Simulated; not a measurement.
# Si2Cr2Er, a composed functional: a self-consistent calculation at fixed positions

Program: an electronic-structure code (development build), plane waves with its own PAW datasets. The cell is a known structure type with other elements put in, at an estimated volume. It was generated, and needn't be a real material.

## Input

Lengths are in Å, energies in eV and positions fractional. Keys for the starting density, mixing and convergence are left out.

```yaml
crystal:
  lattice:
    - [0.0, 3.875844, 0.0]
    - [3.875844, 0.0, 0.0]
    - [1.937922, 1.937922, -5.175326]
  atoms:
    - { symbol: Si, position: [0.378, 0.378, 0.244] }
    - { symbol: Si, position: [0.622, 0.622, 0.756] }
    - { symbol: Cr, position: [0.75, 0.25, 0.5] }
    - { symbol: Cr, position: [0.25, 0.75, 0.5] }
    - { symbol: Er, position: [0.0, 0.0, 0.0] }
kpoints:
  mp_grid: { grid: [3, 3, 2], shift: [0, 0, 0] }
magnetization:
  spin_polarized: false
scf:
  occupations: { method: fermi_dirac }
hamiltonian:
  pseudopotentials: { kind: paw }
  xc:
    exchange: pbe
    correlation: pbe
    exx: { coeff: 0.111, omega: 0.18 }
basis:
  ecutwfc: 420
```

## Result

The hybrid ran on the mesh above. Its free energy and density were then corrected to a 5×5×4 mesh, by adding the change that a PBE run showed between the two meshes.

- Free energy: -20111.4512 eV per cell, -4022.2902 eV per atom (its zero depends on the PAW datasets)
- Valence electrons: 58
- k-points at the start of the run: 8
- Spin: not polarised

Electrons near each atom are the smooth valence density's integral over a sphere (radii in Å: Si 1.40, Cr 1.40, Er 1.40). The spheres may overlap, only waves up to 11 Å⁻¹ are summed, and the values aren't ionic charges.

| Atom | Electrons |
|---|---|
| Si 1 | 3.92 |
| Si 2 | 3.92 |
| Cr 3 | 13.79 |
| Cr 4 | 13.79 |
| Er 5 | 20.07 |

Long-wave Fourier components of the smooth valence density, as its integral over the cell times exp(-iG·r), in electrons:

| h k l | d, Å | Re | Im |
|---|---|---|---|
| 0 0 1 | 5.175 | -5.32 | 0.00 |
| 0 1 0 | 3.630 | 13.8 | 0.00 |
| 0 1 1 | 3.630 | 13.8 | 0.00 |
| 1 0 0 | 3.630 | 13.8 | 0.00 |
| 1 0 1 | 3.630 | 13.8 | 0.00 |
| 1 1 1 | 2.741 | -2.26 | 0.00 |
| 1 -1 0 | 2.741 | -2.25 | 0.00 |
| 0 0 2 | 2.588 | 28.4 | 0.00 |
| 0 1 2 | 2.577 | 14.0 | 0.00 |
| 0 1 -1 | 2.577 | 14.0 | 0.00 |
| 1 0 2 | 2.577 | 14.0 | 0.00 |
| 1 0 -1 | 2.577 | 14.0 | 0.00 |
| 1 1 0 | 2.422 | 28.3 | 0.00 |
| 1 1 2 | 2.422 | 28.3 | 0.00 |

A later search on this cell and these settings reached a state 97 meV per atom lower, so the state above isn't the ground state.
